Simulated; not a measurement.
# Au2Ta6, a composed functional: a self-consistent calculation at fixed positions

Program: an electronic-structure code (development build), plane waves with its own PAW datasets. The cell is a known structure type with other elements put in, at an estimated volume. It was generated, and needn't be a real material.

## Input

Lengths are in Å, energies in eV and positions fractional. Keys for the starting density, mixing and convergence are left out.

```yaml
crystal:
  lattice:
    - [5.273684, 0.0, 0.0]
    - [0.0, 5.273684, 0.0]
    - [0.0, 0.0, 5.273684]
  atoms:
    - { symbol: Au, position: [0.0, 0.0, 0.0] }
    - { symbol: Au, position: [0.5, 0.5, 0.5] }
    - { symbol: Ta, position: [0.25, 0.0, 0.5] }
    - { symbol: Ta, position: [0.5, 0.75, 0.0] }
    - { symbol: Ta, position: [0.75, 0.0, 0.5] }
    - { symbol: Ta, position: [0.5, 0.25, 0.0] }
    - { symbol: Ta, position: [0.0, 0.5, 0.75] }
    - { symbol: Ta, position: [0.0, 0.5, 0.25] }
kpoints:
  mp_grid: { grid: [4, 4, 4], shift: [0.5, 0.5, 0.5] }
magnetization:
  spin_polarized: false
scf:
  occupations: { method: fermi_dirac, width: 0.0221 }
  lower_state_search: "off"
hamiltonian:
  pseudopotentials: { kind: paw }
  xc: { exchange: b88, correlation: pbe }
basis:
  ecutwfc: 420
```

## Result

- Free energy: -86192.3751 eV per cell, -10774.0469 eV per atom (its zero depends on the PAW datasets)
- Energy extrapolated to zero smearing: -86192.3659 eV per cell
- Valence electrons: 116
- k-points at the start of the run: 4
- Spin: not polarised

Electrons near each atom are the smooth valence density's integral over a sphere (radii in Å: Au 1.40, Ta 1.40). The spheres may overlap, only waves up to 11 Å⁻¹ are summed, and the values aren't ionic charges.

| Atom | Electrons |
|---|---|
| Au 1 | 18.07 |
| Au 2 | 18.07 |
| Ta 3 | 11.24 |
| Ta 4 | 11.24 |
| Ta 5 | 11.24 |
| Ta 6 | 11.24 |
| Ta 7 | 11.24 |
| Ta 8 | 11.24 |

Long-wave Fourier components of the smooth valence density, as its integral over the cell times exp(-iG·r), in electrons:

| h k l | d, Å | Re | Im |
|---|---|---|---|
| 0 1 1 | 3.729 | 11.0 | 0.00 |
| 0 1 -1 | 3.729 | 11.0 | 0.00 |
| 1 0 1 | 3.729 | 11.0 | 0.00 |
| 1 0 -1 | 3.729 | 11.0 | 0.00 |
| 1 1 0 | 3.729 | 11.0 | 0.00 |
| 1 -1 0 | 3.729 | 11.0 | 0.00 |
| 0 0 2 | 2.637 | 32.0 | 0.00 |
| 0 2 0 | 2.637 | 32.0 | 0.00 |
| 2 0 0 | 2.637 | 32.0 | 0.00 |
| 0 1 2 | 2.358 | 18.5 | 0.00 |
| 0 1 -2 | 2.358 | 18.5 | 0.00 |
| 0 2 1 | 2.358 | -18.5 | 0.00 |
| 0 2 -1 | 2.358 | -18.5 | 0.00 |
| 1 0 2 | 2.358 | -18.5 | 0.00 |

This state isn't known to be the ground state.
